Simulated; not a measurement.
# MgH2Sm2, a composed functional: a self-consistent calculation at fixed positions

Program: an electronic-structure code (development build), plane waves with its own PAW datasets. The cell is a known structure type with other elements put in, at an estimated volume. It was generated, and needn't be a real material.

## Input

Lengths are in Å, energies in eV and positions fractional. Keys for the starting density, mixing and convergence are left out.

```yaml
crystal:
  lattice:
    - [1.823388, 3.158195, 0.0]
    - [-1.823388, 3.158195, 0.0]
    - [0.0, 0.0, 6.278481]
  atoms:
    - { symbol: Mg, position: [0.0, 0.0, 0.0] }
    - { symbol: H, position: [0.33333, 0.33334, 0.2759] }
    - { symbol: H, position: [0.66667, 0.66666, 0.7241] }
    - { symbol: Sm, position: [0.33333, 0.33334, 0.622] }
    - { symbol: Sm, position: [0.66667, 0.66666, 0.378] }
kpoints:
  mp_grid: { grid: [3, 3, 2], shift: [0, 0, 0] }
magnetization:
  spin_polarized: false
scf:
  occupations: { method: cold, width: 0.0104 }
hamiltonian:
  pseudopotentials: { kind: paw }
  xc:
    exchange: hjs_pbesol
    correlation: pbesol
    exx: { coeff: 0.194, omega: 0.155 }
basis:
  ecutwfc: 420
```

## Result

The hybrid ran on the mesh above. Its free energy and density were then corrected to a 6×6×3 mesh, by adding the change that a PBEsol run showed between the two meshes.

- Free energy: -18267.2284 eV per cell, -3653.4457 eV per atom (its zero depends on the PAW datasets)
- Valence electrons: 44
- Spin: not polarised

Electrons near each atom are the smooth valence density's integral over a sphere (radii in Å: Mg 1.40, H 0.66, Sm 1.40). The spheres may overlap, only waves up to 11 Å⁻¹ are summed, and the values aren't ionic charges.

| Atom | Electrons |
|---|---|
| Mg 1 | 8.95 |
| H 2 | 0.68 |
| H 3 | 0.68 |
| Sm 4 | 14.34 |
| Sm 5 | 14.34 |

Long-wave Fourier components of the smooth valence density, as its integral over the cell times exp(-iG·r), in electrons:

| h k l | d, Å | Re | Im |
|---|---|---|---|
| 0 0 1 | 6.279 | -11.0 | 0.00 |
| 1 1 0 | 3.158 | -2.60 | 0.00 |
| 0 1 0 | 3.158 | -2.59 | 0.00 |
| 1 0 0 | 3.158 | -2.56 | 0.00 |
| 0 0 2 | 3.139 | 6.67 | 0.00 |
| 0 1 1 | 2.821 | 21.5 | 0.00 |
| 0 1 -1 | 2.821 | 4.32 | 0.00 |
| 1 0 1 | 2.821 | 21.5 | 0.00 |
| 1 0 -1 | 2.821 | 4.36 | 0.00 |
| 1 1 1 | 2.821 | 4.32 | 0.00 |
| 1 1 -1 | 2.821 | 21.5 | 0.00 |
| 0 1 2 | 2.227 | -3.88 | 0.00 |
| 0 1 -2 | 2.227 | 16.5 | 0.00 |
| 1 0 2 | 2.227 | -3.85 | 0.00 |

A later search on this cell and these settings reached a lower state, so the state above isn't the ground state.
